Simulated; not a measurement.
# Cu4Ga2Se6, BLYP: a self-consistent calculation at fixed positions

Program: an electronic-structure code (development build), plane waves with its own PAW datasets. The cell is a known structure type with other elements put in, then strained and with its atoms displaced. It was generated, and needn't be a real material.

## Input

Lengths are in Å, energies in eV and positions fractional. Keys for the starting density, mixing and convergence are left out.

```yaml
crystal:
  lattice:
    - [6.739632, 0.124867, 0.012318]
    - [3.260425, -5.708327, -0.083242]
    - [2.128241, -0.057125, -6.389342]
  atoms:
    - { symbol: Cu, position: [0.929538, 0.165183, 0.504363] }
    - { symbol: Cu, position: [0.111162, 0.815785, 0.998174] }
    - { symbol: Cu, position: [0.277913, 0.481594, 0.502318] }
    - { symbol: Cu, position: [0.756415, 0.504824, 0.988034] }
    - { symbol: Ga, position: [0.600101, 0.847978, 0.463117] }
    - { symbol: Ga, position: [0.458698, 0.170582, 0.973762] }
    - { symbol: Se, position: [0.30683, 0.17437, 0.373399] }
    - { symbol: Se, position: [0.481954, 0.831064, 0.864982] }
    - { symbol: Se, position: [0.64447, 0.512749, 0.358887] }
    - { symbol: Se, position: [0.140366, 0.484331, 0.870197] }
    - { symbol: Se, position: [0.987611, 0.831741, 0.372573] }
    - { symbol: Se, position: [0.81017, 0.174975, 0.873] }
kpoints:
  mp_grid: { grid: [3, 3, 3], shift: [0.5, 0.5, 0.0] }
magnetization:
  spin_polarized: false
scf:
  occupations: { method: fermi_dirac }
  lower_state_search: "off"
hamiltonian:
  pseudopotentials: { kind: paw }
  xc: blyp
basis:
  ecutwfc: 420
```

## Result

- Free energy: -67007.3634 eV per cell, -5583.9469 eV per atom (its zero depends on the PAW datasets)
- Energy extrapolated to zero smearing: -67007.2692 eV per cell
- Valence electrons: 198
- k-points at the start of the run: 14
- Spin: not polarised

Electrons near each atom are the smooth valence density's integral over a sphere (radii in Å: Cu 1.40, Ga 1.40, Se 1.40). The spheres may overlap, only waves up to 11 Å⁻¹ are summed, and the values aren't ionic charges.

| Atom | Electrons |
|---|---|
| Cu 1 | 18.68 |
| Cu 2 | 18.61 |
| Cu 3 | 18.76 |
| Cu 4 | 18.86 |
| Ga 5 | 12.34 |
| Ga 6 | 12.32 |
| Se 7 | 15.31 |
| Se 8 | 15.22 |
| Se 9 | 15.23 |
| Se 10 | 15.20 |
| Se 11 | 15.17 |
| Se 12 | 15.29 |

Long-wave Fourier components of the smooth valence density, as its integral over the cell times exp(-iG·r), in electrons:

| h k l | d, Å | Re | Im |
|---|---|---|---|
| 0 0 1 | 6.391 | 0.34 | 1.33 |
| 0 1 0 | 5.766 | -8.31 | -1.99 |
| 1 0 0 | 5.702 | 7.17 | -0.06 |
| 1 1 0 | 5.487 | 9.58 | 0.20 |
| 1 0 1 | 4.960 | -0.26 | 9.14 |
| 1 1 1 | 4.912 | 1.22 | -6.55 |
| 0 1 1 | 4.348 | 1.38 | 11.3 |
| 0 1 -1 | 4.218 | -8.77 | 13.2 |
| 1 0 -1 | 3.784 | -1.23 | 7.25 |
| 1 1 -1 | 3.678 | 2.00 | -6.47 |
| 1 -1 0 | 3.362 | 0.44 | 1.19 |
| 2 1 1 | 3.306 | -2.67 | -1.94 |
| 1 2 0 | 3.230 | 4.43 | 2.80 |
| 2 1 0 | 3.197 | 93.3 | 46.8 |

This state isn't known to be the ground state.
